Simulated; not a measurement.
# InSiTe3, a composed functional: a self-consistent calculation at fixed positions

Program: an electronic-structure code (development build), plane waves with its own PAW datasets. The cell is strained, with displaced atoms. It was generated, and needn't be a real material.

## Input

Lengths are in Å, energies in eV and positions fractional. Keys for the starting density, mixing and convergence are left out.

```yaml
crystal:
  lattice:
    - [3.480143, 6.04149, 0.016403]
    - [-3.479419, 6.041071, -0.001049]
    - [0.017599, 0.008939, 6.953493]
  atoms:
    - { symbol: In, position: [0.375883, 0.330815, 0.486751] }
    - { symbol: Si, position: [0.006459, 0.980962, 0.31661] }
    - { symbol: Te, position: [0.019511, 0.665826, 0.235803] }
    - { symbol: Te, position: [0.346309, 0.998447, 0.220202] }
    - { symbol: Te, position: [0.665401, 0.33493, 0.201292] }
kpoints:
  mp_grid: { grid: [3, 3, 3], shift: [0.5, 0.5, 0.5] }
magnetization:
  spin_polarized: false
scf:
  occupations: { method: fermi_dirac }
  lower_state_search: "off"
hamiltonian:
  pseudopotentials: { kind: paw }
  xc:
    exchange: { pbe: { weight: 1.0, kappa: 1.057, mu: 0.2646 } }
    correlation: { pbe: { weight: 1.0, beta: 0.0437 } }
basis:
  ecutwfc: 420
```

## Result

- Free energy: -27406.4454 eV per cell, -5481.2891 eV per atom (its zero depends on the PAW datasets)
- Energy extrapolated to zero smearing: -27406.3711 eV per cell
- Valence electrons: 65
- k-points at the start of the run: 14
- Spin: not polarised

Electrons near each atom are the smooth valence density's integral over a sphere (radii in Å: In 1.40, Si 1.40, Te 1.40). The spheres may overlap, only waves up to 11 Å⁻¹ are summed, and the values aren't ionic charges.

| Atom | Electrons |
|---|---|
| In 1 | 11.36 |
| Si 2 | 3.47 |
| Te 3 | 14.25 |
| Te 4 | 14.06 |
| Te 5 | 14.09 |

Long-wave Fourier components of the smooth valence density, as the integral over the cell of the density times exp(-iG·r), in electrons:

| h k l | d, Å | Re | Im |
|---|---|---|---|
| 0 0 1 | 6.953 | -4.42 | -45.6 |
| 1 1 0 | 6.041 | 0.42 | 12.0 |
| 1 0 0 | 6.031 | -6.20 | -8.98 |
| 0 1 0 | 6.030 | -2.74 | -9.12 |
| 1 0 1 | 4.569 | 2.13 | 7.37 |
| 1 1 1 | 4.566 | 6.01 | -12.4 |
| 0 1 -1 | 4.563 | 3.69 | 7.81 |
| 1 1 -1 | 4.555 | 1.68 | -8.50 |
| 0 1 1 | 4.549 | 4.01 | 4.67 |
| 1 0 -1 | 4.543 | 6.04 | 8.92 |
| 2 1 0 | 3.486 | -3.25 | 25.0 |
| 1 2 0 | 3.486 | -7.81 | -28.1 |
| 1 -1 0 | 3.480 | -7.98 | -28.9 |
| 0 0 2 | 3.477 | -21.6 | -9.15 |

This state isn't known to be the ground state.
